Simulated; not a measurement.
# Cl6N6Ti2, r2SCAN: a self-consistent calculation at fixed positions

Program: an electronic-structure code (development build), plane waves with its own PAW datasets. The cell is disordered. It was generated, and needn't be a real material.

## Input

Lengths are in Å, energies in eV and positions fractional. Keys for the starting density, mixing and convergence are left out.

```yaml
crystal:
  lattice:
    - [6.734322, 0.811191, -0.59677]
    - [0.369147, 6.621718, -1.081923]
    - [-0.888289, 0.121103, 6.782529]
  atoms:
    - { symbol: Cl, position: [0.657296, 0.429491, 0.160231] }
    - { symbol: Cl, position: [0.711554, 0.939335, 0.210324] }
    - { symbol: "N", position: [0.451409, 0.483705, 0.444651] }
    - { symbol: "N", position: [0.250865, 0.225109, 0.360102] }
    - { symbol: "N", position: [0.223111, 0.389548, 0.681876] }
    - { symbol: "N", position: [0.884014, 0.195155, 0.933277] }
    - { symbol: Ti, position: [0.269465, 0.794423, 0.154429] }
    - { symbol: Ti, position: [0.949673, 0.796539, 0.645475] }
    - { symbol: Cl, position: [0.611141, 0.612639, 0.806498] }
    - { symbol: Cl, position: [0.913493, 0.232539, 0.47731] }
    - { symbol: Cl, position: [0.355888, 0.189758, 0.988157] }
    - { symbol: Cl, position: [0.572312, 0.174015, 0.645067] }
    - { symbol: "N", position: [0.015474, 0.523432, 0.265213] }
    - { symbol: "N", position: [0.361983, 0.883947, 0.608034] }
kpoints:
  mp_grid: { grid: [3, 3, 3], shift: [0.5, 0.0, 0.5] }
magnetization:
  spin_polarized: false
scf:
  occupations: { method: fermi_dirac }
  lower_state_search: "off"
hamiltonian:
  pseudopotentials: { kind: paw }
  xc: r2scan
basis:
  ecutwfc: 500
```

## Result

- Free energy: -13782.5629 eV per cell, -984.4688 eV per atom (its zero depends on the PAW datasets)
- Energy extrapolated to zero smearing: -13782.2627 eV per cell
- Valence electrons: 96
- k-points at the start of the run: 14
- Spin: not polarised

Electrons near each atom are the smooth valence density's integral over a sphere (radii in Å: Cl 1.28, N 1.02, Ti 1.40). The spheres may overlap, only waves up to 11 Å⁻¹ are summed, and the values aren't ionic charges.

| Atom | Electrons |
|---|---|
| Cl 1 | 5.94 |
| Cl 2 | 6.05 |
| N 3 | 4.07 |
| N 4 | 4.07 |
| N 5 | 4.08 |
| N 6 | 4.07 |
| Ti 7 | 10.02 |
| Ti 8 | 10.01 |
| Cl 9 | 5.98 |
| Cl 10 | 5.96 |
| Cl 11 | 5.97 |
| Cl 12 | 5.92 |
| N 13 | 4.10 |
| N 14 | 4.10 |

Long-wave Fourier components of the smooth valence density, as its integral over the cell times exp(-iG·r), in electrons:

| h k l | d, Å | Re | Im |
|---|---|---|---|
| 0 0 1 | 6.641 | -6.18 | -2.04 |
| 1 0 0 | 6.568 | -3.45 | -2.46 |
| 0 1 0 | 6.559 | 0.17 | -2.20 |
| 1 0 -1 | 5.191 | -1.47 | -0.22 |
| 1 1 0 | 5.062 | 4.80 | 3.13 |
| 0 1 -1 | 4.958 | 1.04 | -0.69 |
| 1 1 -1 | 4.579 | 8.50 | -4.94 |
| 0 1 1 | 4.421 | 1.16 | 3.48 |
| 1 -1 0 | 4.310 | -0.65 | -4.44 |
| 1 0 1 | 4.279 | -10.1 | 1.11 |
| 1 -1 -1 | 3.701 | -6.89 | -11.4 |
| 1 1 1 | 3.635 | -2.87 | -10.1 |
| 1 -1 1 | 3.535 | -0.35 | 7.22 |
| 0 0 2 | 3.320 | -6.82 | -16.4 |

This state isn't known to be the ground state.
